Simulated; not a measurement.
# Ho2Ti4, PBE0: a self-consistent calculation at fixed positions

Program: an electronic-structure code (development build), plane waves with its own PAW datasets. The cell is a known structure type with other elements put in, at an estimated volume. It was generated, and needn't be a real material.

## Input

Lengths are in Å, energies in eV and positions fractional. Keys for the starting density, mixing and convergence are left out.

```yaml
crystal:
  lattice:
    - [0.0, 3.7364818, 3.7364818]
    - [3.7364818, 0.0, 3.7364818]
    - [3.7364818, 3.7364818, 0.0]
  atoms:
    - { symbol: Ho, position: [0.0, 0.0, 0.0], spin: 4.0 }
    - { symbol: Ho, position: [0.25, 0.25, 0.25], spin: 4.0 }
    - { symbol: Ti, position: [0.625, 0.625, 0.625], spin: 1.0 }
    - { symbol: Ti, position: [0.125, 0.625, 0.625], spin: 1.0 }
    - { symbol: Ti, position: [0.625, 0.625, 0.125], spin: 1.0 }
    - { symbol: Ti, position: [0.625, 0.125, 0.625], spin: 1.0 }
kpoints:
  mp_grid: { grid: [4, 4, 4], shift: [0, 0, 0] }
magnetization:
  spin_polarized: true
scf:
  occupations: { method: fermi_dirac }
hamiltonian:
  pseudopotentials: { kind: paw }
  xc: pbe0
basis:
  ecutwfc: 420
```

## Result

- Free energy: -32629.2525 eV per cell, -5438.2088 eV per atom (its zero depends on the PAW datasets)
- Energy extrapolated to zero smearing: -32629.2442 eV per cell
- Valence electrons: 90
- k-points at the start of the run: 8
- Spin: collinear
- Total spin moment of the cell: about 17.7 μB

Electrons near each atom are the smooth valence density's integral over a sphere (radii in Å: Ho 1.40, Ti 1.40). The spheres may overlap, only waves up to 11 Å⁻¹ are summed, and the values aren't ionic charges. The spin moments are the program's own, from other spheres that don't overlap.

| Atom | Electrons | Spin moment, μB |
|---|---|---|
| Ho 1 | 19.07 | 4.59 |
| Ho 2 | 19.07 | 4.59 |
| Ti 3 | 11.29 | 1.22 |
| Ti 4 | 11.30 | 1.24 |
| Ti 5 | 11.29 | 1.22 |
| Ti 6 | 11.29 | 1.22 |

Long-wave Fourier components of the smooth valence density, as its integral over the cell times exp(-iG·r), in electrons:

| h k l | d, Å | Re | Im |
|---|---|---|---|
| 0 0 1 | 4.314 | 3.40 | -3.40 |
| 0 1 0 | 4.314 | 3.40 | -3.40 |
| 1 0 0 | 4.314 | 3.40 | -3.40 |
| 1 1 1 | 4.314 | 3.40 | 3.40 |
| 0 1 -1 | 2.642 | 24.5 | 0.00 |
| 1 0 -1 | 2.642 | 24.5 | 0.00 |
| 1 1 2 | 2.642 | 24.5 | 0.00 |
| 1 2 1 | 2.642 | 24.5 | 0.00 |
| 1 -1 0 | 2.642 | 24.5 | 0.00 |
| 2 1 1 | 2.642 | 24.5 | 0.00 |
| 0 1 2 | 2.253 | 18.3 | 18.3 |
| 0 2 1 | 2.253 | 18.3 | 18.3 |
| 1 0 2 | 2.253 | 18.3 | 18.3 |
| 1 1 -1 | 2.253 | 18.3 | -18.3 |

This state isn't known to be the ground state. A hybrid can settle in a wrong state on a partly filled d or f shell, so these values are doubtful.
